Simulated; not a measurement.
# Li2Zn2P, PBEsol: a self-consistent calculation at fixed positions

Program: an electronic-structure code (development build), plane waves with its own PAW datasets. The cell is a crystal's, with a point defect. It was generated, and needn't be a real material.

## Input

Lengths are in Å, energies in eV and positions fractional. Keys for the starting density, mixing and convergence are left out.

```yaml
crystal:
  lattice:
    - [-2.901443, 5.658087, 2.910529]
    - [2.680064, -0.01131, 2.71177]
    - [2.777099, 2.821045, -0.108345]
  atoms:
    - { symbol: Li, position: [0.382168, 0.090311, 0.761574] }
    - { symbol: Li, position: [0.871644, 0.634451, 0.732355] }
    - { symbol: Zn, position: [0.107974, 0.339971, 0.315143] }
    - { symbol: Zn, position: [0.664288, 0.950053, 0.21022] }
    - { symbol: P, position: [0.009777, 0.040883, 0.048211] }
kpoints:
  mp_grid: { grid: [3, 5, 5], shift: [0.5, 0.0, 0.0] }
magnetization:
  spin_polarized: false
scf:
  occupations: { method: fermi_dirac }
  lower_state_search: "off"
hamiltonian:
  pseudopotentials: { kind: paw }
  xc: pbesol
basis:
  ecutwfc: 420
```

## Result

- Free energy: -7708.0126 eV per cell, -1541.6025 eV per atom (its zero depends on the PAW datasets)
- Energy extrapolated to zero smearing: -7707.9905 eV per cell
- Valence electrons: 35
- k-points at the start of the run: 38
- Spin: not polarised

Electrons near each atom are the smooth valence density's integral over a sphere (radii in Å: Li 1.40, Zn 1.40, P 1.39). The spheres may overlap, only waves up to 11 Å⁻¹ are summed, and the values aren't ionic charges.

| Atom | Electrons |
|---|---|
| Li 1 | 2.57 |
| Li 2 | 3.13 |
| Zn 3 | 11.53 |
| Zn 4 | 11.18 |
| P 5 | 4.93 |

Long-wave Fourier components of the smooth valence density, as its integral over the cell times exp(-iG·r), in electrons:

| h k l | d, Å | Re | Im |
|---|---|---|---|
| 1 0 0 | 6.649 | 6.82 | 2.45 |
| 1 0 1 | 3.425 | 0.20 | 1.04 |
| 2 0 0 | 3.325 | 0.06 | -12.9 |
| 0 1 0 | 3.325 | 6.18 | -4.91 |
| 0 0 1 | 3.321 | 0.70 | -13.6 |
| 0 1 1 | 3.289 | 1.45 | -1.30 |
| 1 -1 0 | 3.170 | 0.66 | 13.7 |
| 1 1 1 | 3.153 | 6.55 | 11.4 |
| 2 0 1 | 2.828 | -17.9 | 2.82 |
| 1 1 0 | 2.810 | -15.8 | 1.97 |
| 1 -1 -1 | 2.778 | -17.8 | -1.01 |
| 1 0 -1 | 2.660 | -4.30 | 5.48 |
| 2 -1 0 | 2.550 | 1.58 | 0.66 |
| 2 1 1 | 2.548 | -1.41 | 4.29 |

This state isn't known to be the ground state.
